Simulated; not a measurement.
# ReO6Sr2Zn, PBE +U: a self-consistent calculation at fixed positions

Program: an electronic-structure code (development build), plane waves with its own PAW datasets. The cell is a slab in vacuum. It was generated, and needn't be a real material.

## Input

Lengths are in Å, energies in eV and positions fractional. Keys for the starting density, mixing and convergence are left out.

```yaml
crystal:
  lattice:
    - [5.556439, 0.0, 0.0]
    - [-0.098511, -5.621566, 0.0]
    - [0.0, 0.0, 19.13937187]
  atoms:
    - { symbol: Re, position: [0.886387, 0.883187, 0.55297487] }
    - { symbol: O, position: [0.363989, 0.36904, 0.44411071] }
    - { symbol: O, position: [0.885185, 0.888128, 0.4570288] }
    - { symbol: O, position: [0.679887, 0.601212, 0.55147276] }
    - { symbol: O, position: [0.127004, 0.669515, 0.55497422] }
    - { symbol: O, position: [0.087226, 0.156007, 0.5553292] }
    - { symbol: O, position: [0.605759, 0.100749, 0.55588929] }
    - { symbol: Sr, position: [0.397933, 0.888593, 0.44583934] }
    - { symbol: Sr, position: [0.861694, 0.377739, 0.44712458] }
    - { symbol: Zn, position: [0.376575, 0.387269, 0.55447075] }
kpoints:
  mp_grid: { grid: [3, 3, 1], shift: [0.5, 0.5, 0.0] }
magnetization:
  spin_polarized: true
scf:
  occupations: { method: fermi_dirac }
hamiltonian:
  pseudopotentials: { kind: paw }
  xc: pbe
  hubbard:
    projectors: all-electron-ortho-atomic
    sites: [{ species: Re, l: d, u_eff: 2.16 }]
efield:
  axis: 3
  dipole_correction: true
basis:
  ecutwfc: 420
```

## Result

- Free energy: -24679.4948 eV per cell, -2467.9495 eV per atom (its zero depends on the PAW datasets)
- Energy extrapolated to zero smearing: -24679.4665 eV per cell
- Valence electrons: 83
- k-points at the start of the run: 5
- Spin: collinear
- Total spin moment of the cell: about 0.9 μB

Electrons near each atom are the smooth valence density's integral over a sphere (radii in Å: Re 1.40, O 0.95, Sr 1.40, Zn 1.40). The spheres may overlap, only waves up to 11 Å⁻¹ are summed, and the values aren't ionic charges. The spin moments are the program's own, from other spheres that don't overlap.

| Atom | Electrons | Spin moment, μB |
|---|---|---|
| Re 1 | 14.59 | 0.34 |
| O 2 | 5.52 | 0.00 |
| O 3 | 5.73 | 0.02 |
| O 4 | 5.68 | 0.04 |
| O 5 | 5.73 | 0.01 |
| O 6 | 5.68 | 0.04 |
| O 7 | 5.63 | 0.01 |
| Sr 8 | 7.96 | 0.00 |
| Sr 9 | 7.99 | 0.01 |
| Zn 10 | 11.40 | 0.00 |

Eigenvalues of the Hubbard occupation matrices (spin up; spin down):

- Re 1 5d: 0.41 0.44 0.46 0.47 0.93; 0.38 0.39 0.43 0.43 0.44

Long-wave Fourier components of the smooth valence density, as its integral over the cell times exp(-iG·r), in electrons:

| h k l | d, Å | Re | Im |
|---|---|---|---|
| 0 0 1 | 19.139 | -77.4 | 6.84 |
| 0 0 2 | 9.570 | 61.9 | -12.7 |
| 0 0 3 | 6.380 | -39.9 | 16.7 |
| 0 1 0 | 5.622 | 2.04 | 0.39 |
| 1 0 0 | 5.556 | 2.61 | 2.70 |
| 0 1 1 | 5.394 | -2.85 | 0.09 |
| 0 1 -1 | 5.394 | -1.05 | -1.08 |
| 1 0 1 | 5.335 | -3.31 | -0.99 |
| 1 0 -1 | 5.335 | -1.81 | -4.33 |
| 0 1 2 | 4.847 | 3.26 | -0.13 |
| 0 1 -2 | 4.847 | 0.17 | 1.67 |
| 1 0 2 | 4.805 | 3.64 | -0.34 |
| 1 0 -2 | 4.805 | 1.14 | 5.43 |
| 0 0 4 | 4.785 | 15.8 | -18.2 |

This state isn't known to be the ground state.
